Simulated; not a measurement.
# CoO2H, PBE: a self-consistent calculation at fixed positions

Program: an electronic-structure code (development build), plane waves with its own PAW datasets. The cell is strained, with displaced atoms. It was generated, and needn't be a real material.

## Input

Lengths are in Å, energies in eV and positions fractional. Keys for the starting density, mixing and convergence are left out.

```yaml
crystal:
  lattice:
    - [2.92144, 0.120955, -0.008083]
    - [-1.35597, 2.339292, -0.058894]
    - [-1.43841, 0.626102, 4.5398]
  atoms:
    - { symbol: Co, position: [0.96042, 0.961961, 0.99304] }
    - { symbol: O, position: [0.396227, 0.59581, 0.217368] }
    - { symbol: O, position: [0.601323, 0.411816, 0.769738] }
    - { symbol: H, position: [0.486288, 0.497061, 0.485896] }
kpoints:
  mp_grid: { grid: [7, 7, 4], shift: [0.5, 0.5, 0.5] }
magnetization:
  spin_polarized: false
scf:
  occupations: { method: gaussian, width: 0.0463 }
  lower_state_search: "off"
hamiltonian:
  pseudopotentials: { kind: paw }
  xc: pbe
basis:
  ecutwfc: 420
```

## Result

- Free energy: -6275.6413 eV per cell, -1568.9103 eV per atom (its zero depends on the PAW datasets)
- Energy extrapolated to zero smearing: -6275.6413 eV per cell
- Valence electrons: 30
- k-points at the start of the run: 98
- Spin: not polarised

Electrons near each atom are the smooth valence density's integral over a sphere (radii in Å: Co 1.39, O 0.95, H 0.66). The spheres may overlap, only waves up to 11 Å⁻¹ are summed, and the values aren't ionic charges.

| Atom | Electrons |
|---|---|
| Co 1 | 17.90 |
| O 2 | 5.74 |
| O 3 | 5.76 |
| H 4 | 0.73 |

Long-wave Fourier components of the smooth valence density, as the integral over the cell of the density times exp(-iG·r), in electrons:

| h k l | d, Å | Re | Im |
|---|---|---|---|
| 0 0 1 | 4.552 | 15.6 | 0.64 |
| 1 0 0 | 2.529 | 4.35 | 2.72 |
| 1 0 -1 | 2.443 | 14.8 | 2.14 |
| 0 1 0 | 2.376 | 4.04 | 2.72 |
| 1 -1 -1 | 2.354 | 4.10 | -0.31 |
| 1 -1 0 | 2.281 | 13.4 | 0.20 |
| 0 0 2 | 2.276 | 4.24 | 0.45 |
| 0 1 1 | 2.222 | 13.1 | 2.97 |
| 1 0 1 | 2.034 | 5.18 | 2.66 |
| 0 1 -1 | 2.007 | 5.67 | 2.12 |
| 1 -1 -2 | 1.942 | 6.01 | -0.58 |
| 1 0 -2 | 1.907 | 14.1 | 1.13 |
| 1 -1 1 | 1.824 | 13.6 | 0.80 |
| 0 1 2 | 1.756 | 12.5 | 2.94 |

This state isn't known to be the ground state. Spin polarisation was switched off, and a magnetic state may lie much lower.
